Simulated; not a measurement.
# Dy10Si6, PBE: a self-consistent calculation at fixed positions

Program: an electronic-structure code (development build), plane waves with its own PAW datasets. The cell is strained, with displaced atoms. It was generated, and needn't be a real material.

## Input

Lengths are in Å, energies in eV and positions fractional. Keys for the starting density, mixing and convergence are left out.

```yaml
crystal:
  lattice:
    - [4.180284, 7.4828, 0.046065]
    - [-4.213775, 7.502136, -0.0823]
    - [0.096358, -0.015704, 6.601984]
  atoms:
    - { symbol: Dy, position: [0.677711, 0.677498, 0.006491] }
    - { symbol: Dy, position: [0.341304, 0.298253, 0.455118] }
    - { symbol: Dy, position: [0.298354, 0.3796, 0.986524] }
    - { symbol: Dy, position: [0.680402, 0.671616, 0.536556] }
    - { symbol: Dy, position: [0.267543, 0.781659, 0.262697] }
    - { symbol: Dy, position: [0.217335, 0.987831, 0.728607] }
    - { symbol: Dy, position: [0.024975, 0.23787, 0.239408] }
    - { symbol: Dy, position: [0.794883, 0.227089, 0.730003] }
    - { symbol: Dy, position: [0.752647, 0.029145, 0.23922] }
    - { symbol: Dy, position: [0.988198, 0.794597, 0.794223] }
    - { symbol: Si, position: [0.636572, 0.410092, 0.197352] }
    - { symbol: Si, position: [0.606576, 0.994154, 0.738661] }
    - { symbol: Si, position: [0.030362, 0.604377, 0.170182] }
    - { symbol: Si, position: [0.344368, 0.639324, 0.738325] }
    - { symbol: Si, position: [0.404615, 0.989488, 0.247455] }
    - { symbol: Si, position: [0.011116, 0.396156, 0.732749] }
kpoints:
  mp_grid: { grid: [3, 3, 3], shift: [0.0, 0.5, 0.0] }
magnetization:
  spin_polarized: false
scf:
  occupations: { method: fermi_dirac }
  lower_state_search: "off"
hamiltonian:
  pseudopotentials: { kind: paw }
  xc: pbe
basis:
  ecutwfc: 420
```

## Result

- Free energy: -109838.6360 eV per cell, -6864.9147 eV per atom (its zero depends on the PAW datasets)
- Energy extrapolated to zero smearing: -109834.9742 eV per cell
- Valence electrons: 224
- k-points at the start of the run: 14
- Spin: not polarised

Electrons near each atom are the smooth valence density's integral over a sphere (radii in Å: Dy 1.40, Si 1.40). The spheres may overlap, only waves up to 11 Å⁻¹ are summed, and the values aren't ionic charges.

| Atom | Electrons |
|---|---|
| Dy 1 | 17.95 |
| Dy 2 | 17.93 |
| Dy 3 | 18.07 |
| Dy 4 | 17.92 |
| Dy 5 | 17.92 |
| Dy 6 | 17.98 |
| Dy 7 | 17.91 |
| Dy 8 | 17.88 |
| Dy 9 | 17.86 |
| Dy 10 | 18.02 |
| Si 11 | 3.19 |
| Si 12 | 3.20 |
| Si 13 | 3.40 |
| Si 14 | 3.28 |
| Si 15 | 3.39 |
| Si 16 | 3.23 |

Long-wave Fourier components of the smooth valence density, as the integral over the cell of the density times exp(-iG·r), in electrons:

| h k l | d, Å | Re | Im |
|---|---|---|---|
| 1 1 0 | 7.492 | 0.80 | -6.71 |
| 0 1 0 | 7.335 | 9.79 | 0.94 |
| 1 0 0 | 7.308 | 9.38 | -2.53 |
| 0 0 1 | 6.600 | 4.21 | -0.41 |
| 0 1 -1 | 4.977 | 1.26 | 7.03 |
| 1 1 -1 | 4.964 | -1.11 | 4.02 |
| 1 0 1 | 4.957 | 0.65 | 11.5 |
| 1 1 1 | 4.941 | 0.58 | 16.8 |
| 1 0 -1 | 4.841 | 16.4 | -9.26 |
| 0 1 1 | 4.838 | -18.6 | 9.79 |
| 1 2 0 | 4.300 | 42.6 | 0.75 |
| 2 1 0 | 4.284 | 26.9 | -4.87 |
| 1 -1 0 | 4.196 | 30.4 | 8.74 |
| 2 2 0 | 3.746 | -42.0 | -4.88 |

This state isn't known to be the ground state. Spin polarisation was switched off, and a magnetic state may lie much lower.
